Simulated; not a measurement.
# F6SnFe, PBE +U: a self-consistent calculation at fixed positions

Program: an electronic-structure code (development build), plane waves with its own PAW datasets. The cell is a crystal's, with a point defect. It was generated, and needn't be a real material.

## Input

Lengths are in Å, energies in eV and positions fractional. Keys for the starting density, mixing and convergence are left out.

```yaml
crystal:
  lattice:
    - [5.329178, 0.033626, -0.000222]
    - [-2.635468, 4.557348, 0.141248]
    - [-2.655079, 1.65287, 4.817571]
  atoms:
    - { symbol: F, position: [0.40337, 0.979657, 0.239467] }
    - { symbol: F, position: [0.016886, 0.191675, 0.250588] }
    - { symbol: F, position: [0.809134, 0.588306, 0.240099] }
    - { symbol: F, position: [0.580834, 0.021624, 0.75669] }
    - { symbol: Sn, position: [0.982121, 0.80604, 0.746827] }
    - { symbol: F, position: [0.194388, 0.426539, 0.75536] }
    - { symbol: Fe, position: [0.501206, 0.488032, 0.505932], spin: 2.27 }
    - { symbol: F, position: [0.998822, 0.999557, 0.990842] }
kpoints:
  mp_grid: { grid: [4, 4, 4], shift: [0.5, 0.0, 0.5] }
magnetization:
  spin_polarized: true
scf:
  occupations: { method: gaussian, width: 0.0292 }
  lower_state_search: "off"
hamiltonian:
  pseudopotentials: { kind: paw }
  xc: pbe
  hubbard:
    projectors: all-electron-ortho-atomic
    sites: [{ species: Fe, l: d, u_eff: 4.02 }]
basis:
  ecutwfc: 420
```

## Result

- Free energy: -15343.5683 eV per cell, -1917.9460 eV per atom (its zero depends on the PAW datasets)
- Valence electrons: 72
- Spin: collinear
- Total spin moment of the cell: about 2.0 μB

Electrons near each atom are the smooth valence density's integral over a sphere (radii in Å: F 0.96, Sn 1.40, Fe 1.40). The spheres may overlap, only waves up to 11 Å⁻¹ are summed, and the values aren't ionic charges. The spin moments are the program's own, from other spheres that don't overlap.

| Atom | Electrons | Spin moment, μB |
|---|---|---|
| F 1 | 6.48 | -0.40 |
| F 2 | 6.58 | -0.03 |
| F 3 | 6.51 | -0.38 |
| F 4 | 6.56 | -0.14 |
| Sn 5 | 11.92 | 0.01 |
| F 6 | 6.55 | -0.23 |
| Fe 7 | 14.67 | 3.54 |
| F 8 | 6.50 | -0.64 |

Eigenvalues of the Hubbard occupation matrices (spin up; spin down):

- Fe 7 3d: 0.98 0.99 0.99 1.00 1.00; 0.02 0.02 0.07 0.12 0.98

Long-wave Fourier components of the smooth valence density, as its integral over the cell times exp(-iG·r), in electrons:

| h k l | d, Å | Re | Im |
|---|---|---|---|
| 0 0 1 | 4.764 | -6.14 | 5.05 |
| 1 0 0 | 4.443 | 3.27 | 0.21 |
| 1 -1 -1 | 4.400 | -4.76 | -0.76 |
| 0 1 0 | 4.276 | 0.25 | 3.09 |
| 0 1 1 | 3.960 | 11.3 | 1.43 |
| 1 0 -1 | 3.832 | 14.5 | -2.75 |
| 1 -1 0 | 3.801 | 16.1 | -4.59 |
| 1 0 1 | 2.871 | 18.2 | 1.81 |
| 1 -1 -2 | 2.860 | 20.1 | 1.89 |
| 0 1 -1 | 2.734 | 21.2 | 0.40 |
| 2 -1 -1 | 2.664 | -0.44 | -2.86 |
| 1 1 0 | 2.658 | 2.70 | 2.93 |
| 1 -2 -1 | 2.630 | 0.57 | -0.22 |
| 0 1 2 | 2.493 | -9.55 | -1.60 |

This state isn't known to be the ground state.
